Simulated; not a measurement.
# K2Cu2Se2, r2SCAN: a self-consistent calculation at fixed positions

Program: an electronic-structure code (development build), plane waves with its own PAW datasets. The cell is a known structure type with other elements put in, at an estimated volume. It was generated, and needn't be a real material.

## Input

Lengths are in Å, energies in eV and positions fractional. Keys for the starting density, mixing and convergence are left out.

```yaml
crystal:
  lattice:
    - [2.710062, 4.69396, 0.0]
    - [-2.710062, 4.69396, 0.0]
    - [0.0, 0.0, 8.90155]
  atoms:
    - { symbol: K, position: [0.0, 0.0, 0.0] }
    - { symbol: K, position: [0.0, 0.0, 0.5] }
    - { symbol: Cu, position: [0.6667, 0.6666, 0.25] }
    - { symbol: Cu, position: [0.3334, 0.3333, 0.75] }
    - { symbol: Se, position: [0.3333, 0.3334, 0.25] }
    - { symbol: Se, position: [0.6666, 0.6667, 0.75] }
kpoints:
  mp_grid: { grid: [4, 4, 2], shift: [0.0, 0.0, 0.5] }
magnetization:
  spin_polarized: false
scf:
  occupations: { method: fermi_dirac }
  lower_state_search: "off"
hamiltonian:
  pseudopotentials: { kind: paw }
  xc: r2scan
basis:
  ecutwfc: 500
```

## Result

- Free energy: -27303.7901 eV per cell, -4550.6317 eV per atom (its zero depends on the PAW datasets)
- Energy extrapolated to zero smearing: -27303.7724 eV per cell
- Valence electrons: 88
- k-points at the start of the run: 7
- Spin: not polarised

Electrons near each atom are the smooth valence density's integral over a sphere (radii in Å: K 1.40, Cu 1.40, Se 1.40). The spheres may overlap, only waves up to 11 Å⁻¹ are summed, and the values aren't ionic charges.

| Atom | Electrons |
|---|---|
| K 1 | 7.77 |
| K 2 | 7.77 |
| Cu 3 | 17.95 |
| Cu 4 | 17.95 |
| Se 5 | 14.84 |
| Se 6 | 14.84 |

Long-wave Fourier components of the smooth valence density, as its integral over the cell times exp(-iG·r), in electrons:

| h k l | d, Å | Re | Im |
|---|---|---|---|
| 0 1 0 | 4.694 | -17.1 | 0.00 |
| 1 0 0 | 4.694 | -17.1 | 0.00 |
| 1 1 0 | 4.694 | -17.0 | 0.00 |
| 0 0 2 | 4.451 | -46.6 | 0.00 |
| 0 1 1 | 4.152 | 5.74 | 0.02 |
| 0 1 -1 | 4.152 | -5.74 | -0.02 |
| 1 0 1 | 4.152 | 5.74 | -0.02 |
| 1 0 -1 | 4.152 | -5.74 | 0.02 |
| 1 1 1 | 4.152 | -5.74 | 0.00 |
| 1 1 -1 | 4.152 | 5.74 | 0.00 |
| 0 1 2 | 3.230 | 37.1 | 0.00 |
| 0 1 -2 | 3.230 | 37.1 | 0.00 |
| 1 0 2 | 3.230 | 37.1 | 0.00 |
| 1 0 -2 | 3.230 | 37.1 | 0.00 |

This state isn't known to be the ground state.
